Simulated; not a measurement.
# Si2LuRh2, PBE with spin-orbit coupling: a self-consistent calculation at fixed positions

Program: an electronic-structure code (development build), plane waves with its own PAW datasets. The cell is strained, with displaced atoms. It was generated, and needn't be a real material.

## Input

Lengths are in Å, energies in eV and positions fractional. Keys for the starting density, mixing and convergence are left out.

```yaml
crystal:
  lattice:
    - [-0.020829, 3.991784, 0.062113]
    - [3.924214, -0.020829, -0.049907]
    - [2.01294, 1.909252, -4.879987]
  atoms:
    - { symbol: Si, position: [0.332784, 0.350163, 0.280753] }
    - { symbol: Si, position: [0.649367, 0.651555, 0.729136] }
    - { symbol: Lu, position: [0.992137, 0.992368, 0.015338] }
    - { symbol: Rh, position: [0.76579, 0.213459, 0.528646] }
    - { symbol: Rh, position: [0.268887, 0.765333, 0.46532] }
kpoints:
  mp_grid: { grid: [5, 5, 4], shift: [0.5, 0.0, 0.0] }
magnetization:
  noncollinear: true
  spin_orbit: true
scf:
  occupations: { method: fermi_dirac }
hamiltonian:
  pseudopotentials: { kind: paw_fr }
  xc: pbe
basis:
  ecutwfc: 420
```

## Result

- Free energy: -28833.9680 eV per cell, -5766.7936 eV per atom (its zero depends on the PAW datasets)
- Energy extrapolated to zero smearing: -28833.9233 eV per cell
- Valence electrons: 67
- k-points at the start of the run: 51
- Spin: spinor wavefunctions, with every site's spin moment under 0.01 μB

Electrons near each atom are the smooth valence density's integral over a sphere (radii in Å: Si 1.40, Lu 1.40, Rh 1.40). The spheres may overlap, only waves up to 11 Å⁻¹ are summed, and the values aren't ionic charges.

| Atom | Electrons |
|---|---|
| Si 1 | 4.58 |
| Si 2 | 4.43 |
| Lu 3 | 22.88 |
| Rh 4 | 17.02 |
| Rh 5 | 16.97 |

Long-wave Fourier components of the smooth valence density, as its integral over the cell times exp(-iG·r), in electrons:

| h k l | d, Å | Re | Im |
|---|---|---|---|
| 0 0 1 | 4.883 | -7.41 | -2.55 |
| 1 0 0 | 3.735 | 17.0 | 0.87 |
| 0 1 1 | 3.672 | 17.5 | -0.76 |
| 1 0 1 | 3.654 | 11.7 | -0.53 |
| 0 1 0 | 3.609 | 21.0 | 1.18 |
| 1 -1 0 | 2.812 | -1.50 | 3.70 |
| 1 1 1 | 2.784 | -2.06 | 0.52 |
| 1 0 -1 | 2.562 | 20.3 | 1.87 |
| 0 1 2 | 2.537 | 12.0 | -2.76 |
| 1 0 2 | 2.485 | 22.6 | -2.63 |
| 1 -1 -1 | 2.479 | 32.2 | -2.02 |
| 0 1 -1 | 2.475 | 9.58 | 1.89 |
| 0 0 2 | 2.442 | 29.6 | -2.19 |
| 1 1 0 | 2.422 | 31.4 | 0.71 |

This state isn't known to be the ground state.
